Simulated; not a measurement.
# N4Ni4, LDA: a self-consistent calculation at fixed positions

Program: an electronic-structure code (development build), plane waves with its own PAW datasets. The cell is a known structure type with other elements put in, at an estimated volume. It was generated, and needn't be a real material.

## Input

Lengths are in Å, energies in eV and positions fractional. Keys for the starting density, mixing and convergence are left out.

```yaml
crystal:
  lattice:
    - [0.0, 5.09678, 0.0]
    - [2.942632, 0.0, 0.0]
    - [0.0, 0.0, 4.722811]
  atoms:
    - { symbol: "N", position: [0.16665, 0.50005, 0.381] }
    - { symbol: "N", position: [0.66665, 5.0e-05, 0.381] }
    - { symbol: "N", position: [0.33335, 5.0e-05, 0.881] }
    - { symbol: "N", position: [0.83335, 0.50005, 0.881] }
    - { symbol: Ni, position: [0.16665, 0.50005, 0.0], spin: 2, spin_axis: [1.0, 0.0, 0.0] }
    - { symbol: Ni, position: [0.66665, 5.0e-05, 0.0], spin: 2, spin_axis: [-0.5, 0.86602, 0.0] }
    - { symbol: Ni, position: [0.33335, 5.0e-05, 0.5], spin: 2, spin_axis: [-0.49999, -0.86603, 0.0] }
    - { symbol: Ni, position: [0.83335, 0.50005, 0.5], spin: 2, spin_axis: [1.0, 1.0e-05, 0.0] }
kpoints:
  mp_grid: { grid: [4, 6, 4], shift: [0.0, 0.0, 0.5] }
magnetization:
  noncollinear: true
  spin_orbit: false
scf:
  occupations: { method: gaussian, width: 0.0288 }
hamiltonian:
  pseudopotentials: { kind: paw }
  xc: lda
basis:
  ecutwfc: 420
```

## Result

- Free energy: -24585.8815 eV per cell, -3073.2352 eV per atom (its zero depends on the PAW datasets)
- Energy extrapolated to zero smearing: -24585.8789 eV per cell
- Valence electrons: 92
- k-points at the start of the run: 32
- Spin: spinor wavefunctions, with every site's spin moment under 0.01 μB

Electrons near each atom are the smooth valence density's integral over a sphere (radii in Å: N 1.02, Ni 1.38). The spheres may overlap, only waves up to 11 Å⁻¹ are summed, and the values aren't ionic charges.

| Atom | Electrons |
|---|---|
| N 1 | 5.18 |
| N 2 | 5.18 |
| N 3 | 5.18 |
| N 4 | 5.18 |
| Ni 5 | 19.23 |
| Ni 6 | 19.23 |
| Ni 7 | 19.23 |
| Ni 8 | 19.23 |

Long-wave Fourier components of the smooth valence density, as its integral over the cell times exp(-iG·r), in electrons:

| h k l | d, Å | Re | Im |
|---|---|---|---|
| 1 1 0 | 2.548 | -30.5 | 0.01 |
| 1 -1 0 | 2.548 | -30.5 | -0.01 |
| 2 0 0 | 2.548 | -30.5 | 0.00 |
| 0 0 2 | 2.361 | 48.0 | 10.5 |
| 1 1 1 | 2.243 | 5.80 | 33.2 |
| 1 1 -1 | 2.243 | -5.78 | 33.2 |
| 1 -1 1 | 2.243 | 5.78 | 33.2 |
| 1 -1 -1 | 2.243 | -5.80 | 33.2 |
| 2 0 1 | 2.243 | -5.78 | -33.2 |
| 2 0 -1 | 2.243 | 5.78 | -33.2 |
| 1 1 2 | 1.732 | -18.5 | -3.01 |
| 1 1 -2 | 1.732 | -18.5 | 3.02 |
| 1 -1 2 | 1.732 | -18.5 | -3.02 |
| 1 -1 -2 | 1.732 | -18.5 | 3.01 |

This state isn't known to be the ground state.
